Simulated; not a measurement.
# HgSnAg2In4, r2SCAN: a self-consistent calculation at fixed positions

Program: an electronic-structure code (development build), plane waves with its own PAW datasets. The cell is a known structure type with other elements put in, at an estimated volume. It was generated, and needn't be a real material.

## Input

Lengths are in Å, energies in eV and positions fractional. Keys for the starting density, mixing and convergence are left out.

```yaml
crystal:
  lattice:
    - [-3.617267, 4.119736, 3.478707]
    - [3.617267, -4.119736, 3.478707]
    - [3.617267, 4.119736, -3.478707]
  atoms:
    - { symbol: Hg, position: [0.0, 0.0, 0.0] }
    - { symbol: Sn, position: [0.5, 0.0, 0.5] }
    - { symbol: Ag, position: [0.2041, 0.5, 0.7041] }
    - { symbol: Ag, position: [0.7959, 0.5, 0.2959] }
    - { symbol: In, position: [0.5335, 0.3959, 0.5262] }
    - { symbol: In, position: [0.8697, 0.0073, 0.4738] }
    - { symbol: In, position: [0.4665, 0.9927, 0.8624] }
    - { symbol: In, position: [0.1303, 0.6041, 0.1376] }
kpoints:
  mp_grid: { grid: [4, 4, 4], shift: [0.0, 0.0, 0.0] }
magnetization:
  spin_polarized: false
scf:
  occupations: { method: fermi_dirac }
  lower_state_search: "off"
hamiltonian:
  pseudopotentials: { kind: paw }
  xc: r2scan
basis:
  ecutwfc: 500
```

## Result

- Free energy: -57516.1311 eV per cell, -7189.5164 eV per atom (its zero depends on the PAW datasets)
- Energy extrapolated to zero smearing: -57516.0609 eV per cell
- Valence electrons: 124
- k-points at the start of the run: 18
- Spin: not polarised

Electrons near each atom are the smooth valence density's integral over a sphere (radii in Å: Hg 1.40, Sn 1.40, Ag 1.40, In 1.40). The spheres may overlap, only waves up to 11 Å⁻¹ are summed, and the values aren't ionic charges.

| Atom | Electrons |
|---|---|
| Hg 1 | 18.52 |
| Sn 2 | 12.95 |
| Ag 3 | 18.21 |
| Ag 4 | 18.21 |
| In 5 | 11.63 |
| In 6 | 11.63 |
| In 7 | 11.63 |
| In 8 | 11.63 |

Long-wave Fourier components of the smooth valence density, as its integral over the cell times exp(-iG·r), in electrons:

| h k l | d, Å | Re | Im |
|---|---|---|---|
| 0 0 1 | 5.436 | -11.1 | 0.00 |
| 1 -1 0 | 5.436 | -11.1 | 0.00 |
| 0 1 -1 | 5.316 | 8.59 | 0.00 |
| 1 0 0 | 5.316 | 8.59 | 0.00 |
| 0 1 0 | 5.015 | -0.29 | 0.00 |
| 1 0 -1 | 5.015 | -0.29 | 0.00 |
| 1 -1 1 | 4.120 | -19.2 | 0.00 |
| 1 -1 -1 | 3.617 | 25.5 | 0.00 |
| 1 1 -1 | 3.479 | 23.2 | 0.00 |
| 0 1 -2 | 3.183 | 42.2 | -24.3 |
| 1 0 1 | 3.183 | 42.2 | -24.3 |
| 1 -2 1 | 3.183 | 42.2 | -24.3 |
| 2 -1 0 | 3.183 | 42.2 | 24.3 |
| 0 1 1 | 2.991 | 14.8 | 16.1 |

This state isn't known to be the ground state.
